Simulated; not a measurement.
# Fe2O2, PBE +U: a self-consistent calculation at fixed positions

Program: an electronic-structure code (development build), plane waves with its own PAW datasets. The cell is a known structure type with other elements put in, at an estimated volume. It was generated, and needn't be a real material.

## Input

Lengths are in Å, energies in eV and positions fractional. Keys for the starting density, mixing and convergence are left out.

```yaml
crystal:
  lattice:
    - [4.35179583, 2.17589791, 2.17589791]
    - [2.17589791, 4.35179583, 2.17589791]
    - [2.17589791, 2.17589791, 4.35179583]
  atoms:
    - { symbol: Fe, position: [0.0, 0.0, 0.0], spin: 4.0 }
    - { symbol: Fe, position: [0.5, 0.5, 0.5], spin: 4.0 }
    - { symbol: O, position: [0.25, 0.25, 0.25] }
    - { symbol: O, position: [0.75, 0.75, 0.75] }
kpoints:
  mp_grid: { grid: [7, 7, 7], shift: [0.5, 0.5, 0.5] }
magnetization:
  spin_polarized: true
scf:
  occupations: { method: gaussian, width: 0.0102 }
  lower_state_search: full
hamiltonian:
  pseudopotentials: { kind: paw }
  xc: pbe
  hubbard:
    projectors: all-electron-ortho-atomic
    sites: [{ species: Fe, l: d, u_eff: 3.61 }]
basis:
  ecutwfc: 420
```

## Result

- Free energy: -10092.2246 eV per cell, -2523.0561 eV per atom (its zero depends on the PAW datasets)
- Energy extrapolated to zero smearing: -10092.2246 eV per cell
- Valence electrons: 44
- k-points at the start of the run: 172 (the crystal's symmetry wasn't imposed)
- Spin: collinear
- Total spin moment of the cell: about 0.0 μB

Electrons near each atom are the smooth valence density's integral over a sphere (radii in Å: Fe 1.40, O 0.95). The spheres may overlap, only waves up to 11 Å⁻¹ are summed, and the values aren't ionic charges. The spin moments are the program's own, from other spheres that don't overlap.

| Atom | Electrons | Spin moment, μB |
|---|---|---|
| Fe 1 | 15.36 | -3.42 |
| Fe 2 | 15.36 | 3.42 |
| O 3 | 5.72 | 0.00 |
| O 4 | 5.72 | 0.00 |

Long-wave Fourier components of the smooth valence density, as its integral over the cell times exp(-iG·r), in electrons:

| h k l | d, Å | Re | Im |
|---|---|---|---|
| 0 1 1 | 2.513 | 12.5 | 0.00 |
| 1 1 0 | 2.513 | 12.5 | 0.00 |
| 1 0 1 | 2.513 | 12.4 | 0.00 |
| 2 2 2 | 2.513 | 12.6 | 0.00 |
| 1 1 2 | 2.176 | 24.9 | 0.00 |
| 1 2 1 | 2.176 | 25.0 | 0.00 |
| 2 1 1 | 2.176 | 24.9 | 0.00 |
| 1 2 2 | 1.997 | 0.20 | 0.00 |
| 2 2 1 | 1.997 | -0.20 | 0.00 |
| 2 2 3 | 1.675 | 0.26 | 0.00 |
| 3 2 2 | 1.675 | -0.26 | 0.00 |
| 0 1 -1 | 1.539 | 16.1 | 0.00 |
| 1 0 -1 | 1.539 | 16.3 | 0.00 |
| 1 -1 0 | 1.539 | 16.1 | 0.00 |

This state isn't known to be the ground state.
